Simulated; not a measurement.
# Pr2Co2AlC, LDA: a self-consistent calculation at fixed positions

Program: an electronic-structure code (development build), plane waves with its own PAW datasets. The cell is strained, with displaced atoms. It was generated, and needn't be a real material.

## Input

Lengths are in Å, energies in eV and positions fractional. Keys for the starting density, mixing and convergence are left out.

```yaml
crystal:
  lattice:
    - [-2.057562, 3.053993, 4.416275]
    - [4.130806, 0.004751, 0.004037]
    - [2.064598, 3.058802, -4.416315]
  atoms:
    - { symbol: Pr, position: [0.171865, 0.711856, 0.801911] }
    - { symbol: Pr, position: [0.821521, 0.346103, 0.185418] }
    - { symbol: Co, position: [0.281266, 0.000855, 0.284144] }
    - { symbol: Co, position: [0.724973, 0.015023, 0.707064] }
    - { symbol: Al, position: [0.513792, 0.475945, 0.512317] }
    - { symbol: C, position: [0.996063, 0.007231, 0.002906] }
kpoints:
  mp_grid: { grid: [4, 5, 4], shift: [0.0, 0.5, 0.5] }
magnetization:
  spin_polarized: false
scf:
  occupations: { method: fermi_dirac }
  lower_state_search: "off"
hamiltonian:
  pseudopotentials: { kind: paw }
  xc: lda
basis:
  ecutwfc: 420
```

## Result

- Free energy: -24386.4344 eV per cell, -4064.4057 eV per atom (its zero depends on the PAW datasets)
- Energy extrapolated to zero smearing: -24385.9652 eV per cell
- Valence electrons: 67
- k-points at the start of the run: 40
- Spin: not polarised

Electrons near each atom are the smooth valence density's integral over a sphere (radii in Å: Pr 1.40, Co 1.39, Al 1.40, C 1.06). The spheres may overlap, only waves up to 11 Å⁻¹ are summed, and the values aren't ionic charges.

| Atom | Electrons |
|---|---|
| Pr 1 | 10.45 |
| Pr 2 | 10.46 |
| Co 3 | 17.22 |
| Co 4 | 17.29 |
| Al 5 | 2.28 |
| C 6 | 4.10 |

Long-wave Fourier components of the smooth valence density, as its integral over the cell times exp(-iG·r), in electrons:

| h k l | d, Å | Re | Im |
|---|---|---|---|
| 0 0 1 | 5.027 | 0.96 | 0.14 |
| 1 0 0 | 5.027 | 4.71 | 0.53 |
| 1 0 -1 | 4.418 | 22.7 | -1.05 |
| 0 1 0 | 3.745 | 23.7 | -0.61 |
| 1 -1 -1 | 3.739 | 23.8 | -0.45 |
| 0 1 1 | 3.426 | -14.9 | 1.92 |
| 1 -1 0 | 3.419 | -15.4 | -2.89 |
| 1 0 1 | 3.056 | -8.91 | 0.41 |
| 1 1 0 | 2.710 | 5.21 | -0.74 |
| 0 1 -1 | 2.706 | 2.24 | -0.91 |
| 1 -1 -2 | 2.705 | 2.92 | 1.14 |
| 2 -1 -1 | 2.702 | 4.61 | 1.29 |
| 1 0 -2 | 2.654 | -13.9 | 1.15 |
| 2 0 -1 | 2.654 | -9.71 | 0.32 |

This state isn't known to be the ground state.
